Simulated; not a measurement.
# Au3In3La3, a composed functional: a self-consistent calculation at fixed positions

Program: an electronic-structure code (development build), plane waves with its own PAW datasets. The cell is strained, with displaced atoms. It was generated, and needn't be a real material.

## Input

Lengths are in Å, energies in eV and positions fractional. Keys for the starting density, mixing and convergence are left out.

```yaml
crystal:
  lattice:
    - [7.844646, -0.006798, -0.017504]
    - [-3.92821, 6.852283, 0.011149]
    - [-0.009775, 0.001546, 4.435098]
  atoms:
    - { symbol: Au, position: [0.980688, 0.985802, 0.531715] }
    - { symbol: In, position: [0.254642, 0.002018, 0.999191] }
    - { symbol: In, position: [0.73192, 0.72858, 0.002373] }
    - { symbol: In, position: [0.019667, 0.242361, 0.940461] }
    - { symbol: Au, position: [0.341606, 0.656956, 0.971805] }
    - { symbol: Au, position: [0.684033, 0.362483, 0.048143] }
    - { symbol: La, position: [0.556038, 0.960272, 0.465164] }
    - { symbol: La, position: [0.386733, 0.431381, 0.464481] }
    - { symbol: La, position: [0.015027, 0.607004, 0.559479] }
kpoints:
  mp_grid: { grid: [2, 2, 2], shift: [0, 0, 0] }
magnetization:
  spin_polarized: false
scf:
  occupations: { method: fermi_dirac }
hamiltonian:
  pseudopotentials: { kind: paw }
  xc: { preset: r2scan0, exx: 0.22 }
basis:
  ecutwfc: 500
```

## Result

The hybrid ran on the mesh above. Its free energy and density were then corrected to a 3×3×4 mesh, by adding the change that an r2SCAN run showed between the two meshes.

- Free energy: -75117.7274 eV per cell, -8346.4142 eV per atom (its zero depends on the PAW datasets)
- Valence electrons: 129
- k-points at the start of the run: 8
- Spin: not polarised

Electrons near each atom are the smooth valence density's integral over a sphere (radii in Å: Au 1.40, In 1.40, La 1.40). The spheres may overlap, only waves up to 11 Å⁻¹ are summed, and the values aren't ionic charges.

| Atom | Electrons |
|---|---|
| Au 1 | 17.93 |
| In 2 | 11.45 |
| In 3 | 11.52 |
| In 4 | 11.49 |
| Au 5 | 18.07 |
| Au 6 | 17.87 |
| La 7 | 8.11 |
| La 8 | 8.16 |
| La 9 | 8.13 |

Long-wave Fourier components of the smooth valence density, as its integral over the cell times exp(-iG·r), in electrons:

| h k l | d, Å | Re | Im |
|---|---|---|---|
| 0 1 0 | 6.849 | 0.66 | 6.50 |
| 1 -1 0 | 6.812 | 10.0 | 2.98 |
| 1 0 0 | 6.802 | 4.46 | -1.59 |
| 0 0 1 | 4.435 | 24.7 | 4.14 |
| 1 -2 0 | 3.949 | 24.0 | -5.42 |
| 1 1 0 | 3.943 | 24.4 | -12.0 |
| 2 -1 0 | 3.922 | 30.1 | 5.67 |
| 1 -1 -1 | 3.724 | -3.92 | -4.63 |
| 0 1 1 | 3.724 | -21.3 | 0.93 |
| 0 1 -1 | 3.721 | -14.4 | -4.42 |
| 1 0 -1 | 3.721 | -21.2 | -10.2 |
| 1 -1 1 | 3.710 | -18.2 | -0.37 |
| 1 0 1 | 3.709 | -9.38 | 10.4 |
| 0 2 0 | 3.424 | 5.96 | 1.19 |

This state isn't known to be the ground state.
